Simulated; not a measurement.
# Ni2S2Tl, PBE +U: a self-consistent calculation at fixed positions

Program: an electronic-structure code (development build), plane waves with its own PAW datasets. The cell is strained, with displaced atoms. It was generated, and needn't be a real material.

## Input

Lengths are in Å, energies in eV and positions fractional. Keys for the starting density, mixing and convergence are left out.

```yaml
crystal:
  lattice:
    - [-0.014145, 3.812753, -0.01878]
    - [3.885491, -0.014145, 0.037508]
    - [1.872516, 1.930926, -6.604455]
  atoms:
    - { symbol: Ni, position: [0.748793, 0.246422, 0.510858], spin: 2.0 }
    - { symbol: Ni, position: [0.254243, 0.73459, 0.491835], spin: -2.0 }
    - { symbol: S, position: [0.347223, 0.358084, 0.271811] }
    - { symbol: S, position: [0.634541, 0.627684, 0.725305] }
    - { symbol: Tl, position: [0.99439, 0.014121, 0.009332] }
kpoints:
  mp_grid: { grid: [5, 5, 3], shift: [0.5, 0.0, 0.5] }
magnetization:
  spin_polarized: true
scf:
  occupations: { method: fermi_dirac }
hamiltonian:
  pseudopotentials: { kind: paw }
  xc: pbe
  hubbard:
    projectors: all-electron-ortho-atomic
    sites:
      - { species: Ni, l: d, u_eff: 6.45 }
      - { species: S, l: p, u_eff: 0.0 }
    v: [{ species: [Ni, S], l: [d, p], v: 1.45, r_cut: 2.817 }]
basis:
  ecutwfc: 420
```

## Result

- Free energy: -24924.9857 eV per cell, -4984.9971 eV per atom (its zero depends on the PAW datasets)
- Energy extrapolated to zero smearing: -24924.9567 eV per cell
- Valence electrons: 61
- k-points at the start of the run: 38
- Spin: collinear
- Total spin moment of the cell: about -0.1 μB

Electrons near each atom are the smooth valence density's integral over a sphere (radii in Å: Ni 1.38, S 1.32, Tl 1.40). The spheres may overlap, only waves up to 11 Å⁻¹ are summed, and the values aren't ionic charges. The spin moments are the program's own, from other spheres that don't overlap.

| Atom | Electrons | Spin moment, μB |
|---|---|---|
| Ni 1 | 17.49 | 1.01 |
| Ni 2 | 17.46 | -1.08 |
| S 3 | 5.31 | -0.07 |
| S 4 | 5.31 | 0.04 |
| Tl 5 | 11.16 | 0.00 |

Long-wave Fourier components of the smooth valence density, as its integral over the cell times exp(-iG·r), in electrons:

| h k l | d, Å | Re | Im |
|---|---|---|---|
| 0 0 1 | 6.613 | -23.9 | -0.38 |
| 0 1 0 | 3.747 | 2.53 | -1.03 |
| 0 1 1 | 3.708 | 6.56 | -1.30 |
| 1 0 1 | 3.673 | 2.23 | -0.50 |
| 1 0 0 | 3.654 | 3.53 | 0.07 |
| 0 0 2 | 3.306 | 29.9 | -1.47 |
| 0 1 -1 | 2.943 | 10.4 | -0.07 |
| 1 0 2 | 2.897 | 13.3 | -0.30 |
| 0 1 2 | 2.887 | 6.49 | -1.27 |
| 1 0 -1 | 2.870 | 12.7 | 0.80 |
| 1 -1 0 | 2.731 | -15.3 | 2.61 |
| 1 1 1 | 2.711 | -15.3 | -1.27 |
| 1 -1 1 | 2.542 | 30.1 | -1.57 |
| 1 1 0 | 2.514 | 29.7 | 0.88 |

This state isn't known to be the ground state.
